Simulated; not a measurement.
# Y2Ge2In2, r2SCAN: a self-consistent calculation at fixed positions

Program: an electronic-structure code (development build), plane waves with its own PAW datasets. The cell is a known structure type with other elements put in, then strained and with its atoms displaced. It was generated, and needn't be a real material.

## Input

Lengths are in Å, energies in eV and positions fractional. Keys for the starting density, mixing and convergence are left out.

```yaml
crystal:
  lattice:
    - [4.300361, -0.009624, 0.057442]
    - [2.162584, -5.660337, 0.025286]
    - [-0.081752, -0.003794, -6.483038]
  atoms:
    - { symbol: "Y", position: [0.274832, 0.429566, 0.711908] }
    - { symbol: "Y", position: [0.6901, 0.600948, 0.261355] }
    - { symbol: Ge, position: [0.635634, 0.771411, 0.734851] }
    - { symbol: Ge, position: [0.399815, 0.212651, 0.237261] }
    - { symbol: In, position: [0.020475, 0.996573, 0.014373] }
    - { symbol: In, position: [0.964845, 0.012204, 0.520415] }
kpoints:
  mp_grid: { grid: [5, 3, 3], shift: [0.0, 0.5, 0.5] }
magnetization:
  spin_polarized: false
scf:
  occupations: { method: fermi_dirac }
  lower_state_search: "off"
hamiltonian:
  pseudopotentials: { kind: paw }
  xc: r2scan
basis:
  ecutwfc: 500
```

## Result

- Free energy: -27551.7758 eV per cell, -4591.9626 eV per atom (its zero depends on the PAW datasets)
- Energy extrapolated to zero smearing: -27551.7363 eV per cell
- Valence electrons: 76
- k-points at the start of the run: 23
- Spin: not polarised

Electrons near each atom are the smooth valence density's integral over a sphere (radii in Å: Y 1.40, Ge 1.40, In 1.40). The spheres may overlap, only waves up to 11 Å⁻¹ are summed, and the values aren't ionic charges.

| Atom | Electrons |
|---|---|
| Y 1 | 8.75 |
| Y 2 | 8.72 |
| Ge 3 | 12.95 |
| Ge 4 | 12.89 |
| In 5 | 11.40 |
| In 6 | 11.44 |

Long-wave Fourier components of the smooth valence density, as its integral over the cell times exp(-iG·r), in electrons:

| h k l | d, Å | Re | Im |
|---|---|---|---|
| 0 0 1 | 6.481 | -2.95 | 0.18 |
| 0 1 0 | 5.655 | 11.7 | 1.04 |
| 0 1 1 | 4.264 | -13.0 | -1.92 |
| 0 1 -1 | 4.259 | 17.2 | 0.73 |
| 1 1 0 | 4.025 | -2.97 | 1.38 |
| 1 0 0 | 4.013 | -1.57 | 2.28 |
| 1 1 -1 | 3.456 | -0.24 | -1.36 |
| 1 0 -1 | 3.450 | 3.67 | -6.36 |
| 1 1 1 | 3.383 | 1.92 | -2.48 |
| 1 0 1 | 3.375 | -2.74 | 0.00 |
| 0 0 2 | 3.241 | -14.8 | -8.89 |
| 1 2 0 | 2.841 | 29.6 | -0.84 |
| 1 -1 0 | 2.828 | 30.3 | 0.84 |
| 0 2 0 | 2.828 | 1.32 | -3.40 |

This state isn't known to be the ground state.
